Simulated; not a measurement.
# Tb2Ge4Co4, PBE +U: a self-consistent calculation at fixed positions

Program: an electronic-structure code (development build), plane waves with its own PAW datasets. The cell is strained, with displaced atoms. It was generated, and needn't be a real material.

## Input

Lengths are in Å, energies in eV and positions fractional. Keys for the starting density, mixing and convergence are left out.

```yaml
crystal:
  lattice:
    - [0.140481, 7.922081, 0.109567]
    - [4.01151, 0.070241, -0.004565]
    - [2.046671, 1.946091, -5.035765]
  atoms:
    - { symbol: Tb, position: [0.003057, 0.009607, 0.995681], spin: 6.0 }
    - { symbol: Tb, position: [0.499742, 0.988324, 0.004799], spin: -6.0 }
    - { symbol: Ge, position: [0.193332, 0.394648, 0.247518], spin: 0.0 }
    - { symbol: Ge, position: [0.688403, 0.370756, 0.256349], spin: 0.0 }
    - { symbol: Ge, position: [0.313571, 0.61618, 0.750462], spin: 0.0 }
    - { symbol: Ge, position: [0.814897, 0.625272, 0.750749], spin: 0.0 }
    - { symbol: Co, position: [0.373856, 0.258509, 0.506699], spin: 3.0 }
    - { symbol: Co, position: [0.873448, 0.252157, 0.494052], spin: -3.0 }
    - { symbol: Co, position: [0.12439, 0.744899, 0.507673], spin: 3.0 }
    - { symbol: Co, position: [0.625039, 0.745416, 0.497572], spin: -3.0 }
kpoints:
  mp_grid: { grid: [3, 5, 4], shift: [0.5, 0.0, 0.5] }
magnetization:
  spin_polarized: true
scf:
  occupations: { method: fermi_dirac, width: 0.0109 }
hamiltonian:
  pseudopotentials: { kind: paw }
  xc: pbe
  hubbard:
    projectors: all-electron-ortho-atomic
    sites:
      - { species: Co, l: d, u_eff: 6.39 }
      - { species: Tb, l: f, u_eff: 7.21 }
basis:
  ecutwfc: 420
```

## Result

- Free energy: -57563.5480 eV per cell, -5756.3548 eV per atom (its zero depends on the PAW datasets)
- Energy extrapolated to zero smearing: -57563.5478 eV per cell
- Valence electrons: 162
- k-points at the start of the run: 30
- Spin: collinear
- Total spin moment of the cell: about 0.1 μB

Electrons near each atom are the smooth valence density's integral over a sphere (radii in Å: Tb 1.40, Ge 1.40, Co 1.39). The spheres may overlap, only waves up to 11 Å⁻¹ are summed, and the values aren't ionic charges. The spin moments are the program's own, from other spheres that don't overlap.

| Atom | Electrons | Spin moment, μB |
|---|---|---|
| Tb 1 | 16.78 | 6.09 |
| Tb 2 | 16.77 | -6.06 |
| Ge 3 | 13.39 | 0.00 |
| Ge 4 | 13.45 | 0.01 |
| Ge 5 | 13.45 | 0.00 |
| Ge 6 | 13.38 | 0.01 |
| Co 7 | 16.83 | 1.80 |
| Co 8 | 16.81 | -1.79 |
| Co 9 | 16.81 | 1.80 |
| Co 10 | 16.81 | -1.79 |

Long-wave Fourier components of the smooth valence density, as its integral over the cell times exp(-iG·r), in electrons:

| h k l | d, Å | Re | Im |
|---|---|---|---|
| 1 0 0 | 7.442 | -0.26 | -0.47 |
| 1 0 1 | 5.066 | 1.69 | 0.15 |
| 0 0 1 | 5.059 | -29.8 | 0.54 |
| 0 1 1 | 3.732 | -1.27 | 0.62 |
| 0 1 0 | 3.724 | -6.91 | 0.56 |
| 2 0 0 | 3.721 | -4.67 | 0.52 |
| 2 0 1 | 3.652 | -2.80 | 0.71 |
| 1 0 -1 | 3.645 | -1.09 | -1.89 |
| 1 1 1 | 3.566 | -1.23 | -2.78 |
| 1 -1 0 | 3.466 | -0.31 | 2.44 |
| 1 1 0 | 3.209 | 0.89 | 0.82 |
| 1 -1 -1 | 3.145 | -1.64 | -0.92 |
| 2 1 1 | 2.868 | 10.4 | -2.16 |
| 2 -1 0 | 2.768 | 9.89 | -1.88 |

A later search on this cell and these settings reached a lower state, so the state above isn't the ground state. An open f shell has many self-consistent states, and a run often ends in a higher one.
